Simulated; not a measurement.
# Lu4Si4Al2, a composed functional: a self-consistent calculation at fixed positions

Program: an electronic-structure code (development build), plane waves with its own PAW datasets. The cell is disordered. It was generated, and needn't be a real material.

## Input

Lengths are in Å, energies in eV and positions fractional. Keys for the starting density, mixing and convergence are left out.

```yaml
crystal:
  lattice:
    - [5.644007, -0.841923, -0.015092]
    - [0.985633, 6.333345, -1.509971]
    - [0.305984, -1.673802, 6.056343]
  atoms:
    - { symbol: Lu, position: [0.118997, 0.555619, 0.322798] }
    - { symbol: Lu, position: [0.627279, 0.543005, 0.604845] }
    - { symbol: Lu, position: [0.343491, 0.219669, 0.781839] }
    - { symbol: Lu, position: [0.825691, 0.127885, 0.961981] }
    - { symbol: Si, position: [0.018997, 0.245196, 0.494086] }
    - { symbol: Si, position: [0.38886, 0.162701, 0.215271] }
    - { symbol: Si, position: [0.219485, 0.820623, 0.791018] }
    - { symbol: Si, position: [0.675051, 0.053604, 0.385474] }
    - { symbol: Al, position: [0.726731, 0.591641, 0.064584] }
    - { symbol: Al, position: [0.034776, 0.871841, 0.1584] }
kpoints:
  mp_grid: { grid: [3, 3, 3], shift: [0.5, 0.5, 0.0] }
magnetization:
  spin_polarized: false
scf:
  occupations: { method: fermi_dirac }
  lower_state_search: "off"
hamiltonian:
  pseudopotentials: { kind: paw }
  xc: { exchange: { pbe: 0.85, slater: 0.15 }, correlation: lyp }
basis:
  ecutwfc: 420
```

## Result

- Free energy: -62276.6626 eV per cell, -6227.6663 eV per atom (its zero depends on the PAW datasets)
- Energy extrapolated to zero smearing: -62276.5463 eV per cell
- Valence electrons: 122
- k-points at the start of the run: 14
- Spin: not polarised

Electrons near each atom are the smooth valence density's integral over a sphere (radii in Å: Lu 1.40, Si 1.40, Al 1.40). The spheres may overlap, only waves up to 11 Å⁻¹ are summed, and the values aren't ionic charges.

| Atom | Electrons |
|---|---|
| Lu 1 | 23.10 |
| Lu 2 | 23.00 |
| Lu 3 | 23.05 |
| Lu 4 | 23.04 |
| Si 5 | 3.65 |
| Si 6 | 3.54 |
| Si 7 | 3.51 |
| Si 8 | 3.71 |
| Al 9 | 2.15 |
| Al 10 | 2.67 |

Long-wave Fourier components of the smooth valence density, as its integral over the cell times exp(-iG·r), in electrons:

| h k l | d, Å | Re | Im |
|---|---|---|---|
| 0 1 0 | 5.806 | -17.4 | -25.4 |
| 1 0 0 | 5.678 | 0.31 | 1.10 |
| 0 0 1 | 5.527 | -2.12 | 16.1 |
| 0 1 -1 | 5.505 | 15.2 | -32.9 |
| 1 0 1 | 4.174 | 3.66 | -21.3 |
| 1 1 0 | 4.171 | 1.34 | 13.5 |
| 1 -1 1 | 4.053 | 14.0 | 52.1 |
| 1 -1 0 | 3.956 | 5.40 | 0.62 |
| 1 1 -1 | 3.859 | -8.12 | 8.93 |
| 1 0 -1 | 3.777 | 16.4 | 35.6 |
| 0 1 1 | 3.301 | 54.1 | -10.3 |
| 0 2 -1 | 3.286 | -25.6 | 14.6 |
| 0 1 -2 | 3.134 | -0.27 | -10.6 |
| 1 1 1 | 2.972 | 26.7 | 13.6 |

This state isn't known to be the ground state.
